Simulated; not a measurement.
# O2La2, PBE: a self-consistent calculation at fixed positions

Program: an electronic-structure code (development build), plane waves with its own PAW datasets. The cell is a known structure type with other elements put in, at an estimated volume. It was generated, and needn't be a real material.

## Input

Lengths are in Å, energies in eV and positions fractional. Keys for the starting density, mixing and convergence are left out.

```yaml
crystal:
  lattice:
    - [3.61631, 0.0, 0.0]
    - [-1.808155, 3.131817, 0.0]
    - [0.0, 0.0, 9.605461]
  atoms:
    - { symbol: O, position: [0.0, 0.0, 0.5] }
    - { symbol: O, position: [0.3333, 0.6667, 0.0] }
    - { symbol: La, position: [0.0, 0.0, 0.0] }
    - { symbol: La, position: [0.3333, 0.6667, 0.5] }
kpoints:
  mp_grid: { grid: [6, 6, 2], shift: [0.0, 0.0, 0.5] }
magnetization:
  spin_polarized: false
scf:
  occupations: { method: fermi_dirac }
  lower_state_search: "off"
hamiltonian:
  pseudopotentials: { kind: paw }
  xc: pbe
basis:
  ecutwfc: 420
```

## Result

- Free energy: -13637.7938 eV per cell, -3409.4485 eV per atom (its zero depends on the PAW datasets)
- Energy extrapolated to zero smearing: -13637.7341 eV per cell
- Valence electrons: 34
- k-points at the start of the run: 13
- Spin: not polarised

Electrons near each atom are the smooth valence density's integral over a sphere (radii in Å: O 0.95, La 1.40). The spheres may overlap, only waves up to 11 Å⁻¹ are summed, and the values aren't ionic charges.

| Atom | Electrons |
|---|---|
| O 1 | 5.91 |
| O 2 | 5.91 |
| La 3 | 8.73 |
| La 4 | 8.73 |

Long-wave Fourier components of the smooth valence density, as its integral over the cell times exp(-iG·r), in electrons:

| h k l | d, Å | Re | Im |
|---|---|---|---|
| 0 0 2 | 4.803 | 24.9 | 0.00 |
| 0 1 0 | 3.132 | 4.57 | 7.91 |
| 1 0 0 | 3.132 | 4.57 | -7.91 |
| 1 -1 0 | 3.132 | 4.56 | 7.91 |
| 0 1 1 | 2.978 | -0.78 | 0.45 |
| 0 1 -1 | 2.978 | -0.78 | 0.45 |
| 1 0 1 | 2.978 | -0.78 | -0.45 |
| 1 0 -1 | 2.978 | -0.78 | -0.45 |
| 1 -1 1 | 2.978 | -0.78 | 0.45 |
| 1 -1 -1 | 2.978 | -0.78 | 0.45 |
| 0 1 2 | 2.623 | 3.72 | 6.44 |
| 0 1 -2 | 2.623 | 3.72 | 6.44 |
| 1 0 2 | 2.623 | 3.72 | -6.44 |
| 1 0 -2 | 2.623 | 3.72 | -6.44 |

This state isn't known to be the ground state.
